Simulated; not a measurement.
# CrO3Bi, PBE: a self-consistent calculation at fixed positions

Program: an electronic-structure code (development build), plane waves with its own PAW datasets. The cell is a known structure type with other elements put in, at an estimated volume. It was generated, and needn't be a real material.

## Input

Lengths are in Å, energies in eV and positions fractional. Keys for the starting density, mixing and convergence are left out.

```yaml
crystal:
  lattice:
    - [3.91790478, 0.0, 0.0]
    - [0.0, 3.91790478, 0.0]
    - [0.0, 0.0, 3.91790478]
  atoms:
    - { symbol: Cr, position: [0.0, 0.0, 0.0], spin: 3.0 }
    - { symbol: O, position: [0.5, 0.0, 0.0] }
    - { symbol: O, position: [0.0, 0.5, 0.0] }
    - { symbol: O, position: [0.0, 0.0, 0.5] }
    - { symbol: Bi, position: [0.5, 0.5, 0.5] }
kpoints:
  mp_grid: { grid: [5, 5, 5], shift: [0.0, 0.0, 0.0] }
magnetization:
  spin_polarized: true
scf:
  occupations: { method: gaussian, width: 0.0162 }
hamiltonian:
  pseudopotentials: { kind: paw }
  xc: pbe
basis:
  ecutwfc: 420
```

## Result

- Free energy: -17476.1746 eV per cell, -3495.2349 eV per atom (its zero depends on the PAW datasets)
- Energy extrapolated to zero smearing: -17476.1746 eV per cell
- Valence electrons: 47
- k-points at the start of the run: 10
- Spin: collinear
- Total spin moment of the cell: about 2.9 μB

Electrons near each atom are the smooth valence density's integral over a sphere (radii in Å: Cr 1.40, O 0.95, Bi 1.40). The spheres may overlap, only waves up to 11 Å⁻¹ are summed, and the values aren't ionic charges. The spin moments are the program's own, from other spheres that don't overlap.

| Atom | Electrons | Spin moment, μB |
|---|---|---|
| Cr 1 | 14.30 | 2.21 |
| O 2 | 5.66 | 0.02 |
| O 3 | 5.66 | 0.02 |
| O 4 | 5.66 | 0.02 |
| Bi 5 | 12.39 | 0.06 |

Long-wave Fourier components of the smooth valence density, as the integral over the cell of the density times exp(-iG·r), in electrons:

| h k l | d, Å | Re | Im |
|---|---|---|---|
| 0 0 1 | 3.918 | 6.02 | 0.00 |
| 0 1 0 | 3.918 | 6.02 | 0.00 |
| 1 0 0 | 3.918 | 6.02 | 0.00 |
| 0 1 1 | 2.770 | 11.7 | 0.00 |
| 0 1 -1 | 2.770 | 11.7 | 0.00 |
| 1 0 1 | 2.770 | 11.7 | 0.00 |
| 1 0 -1 | 2.770 | 11.7 | 0.00 |
| 1 1 0 | 2.770 | 11.7 | 0.00 |
| 1 -1 0 | 2.770 | 11.7 | 0.00 |
| 1 1 1 | 2.262 | -8.53 | 0.00 |
| 1 1 -1 | 2.262 | -8.53 | 0.00 |
| 1 -1 1 | 2.262 | -8.53 | 0.00 |
| 1 -1 -1 | 2.262 | -8.53 | 0.00 |
| 0 0 2 | 1.959 | 19.5 | 0.00 |

This state isn't known to be the ground state.
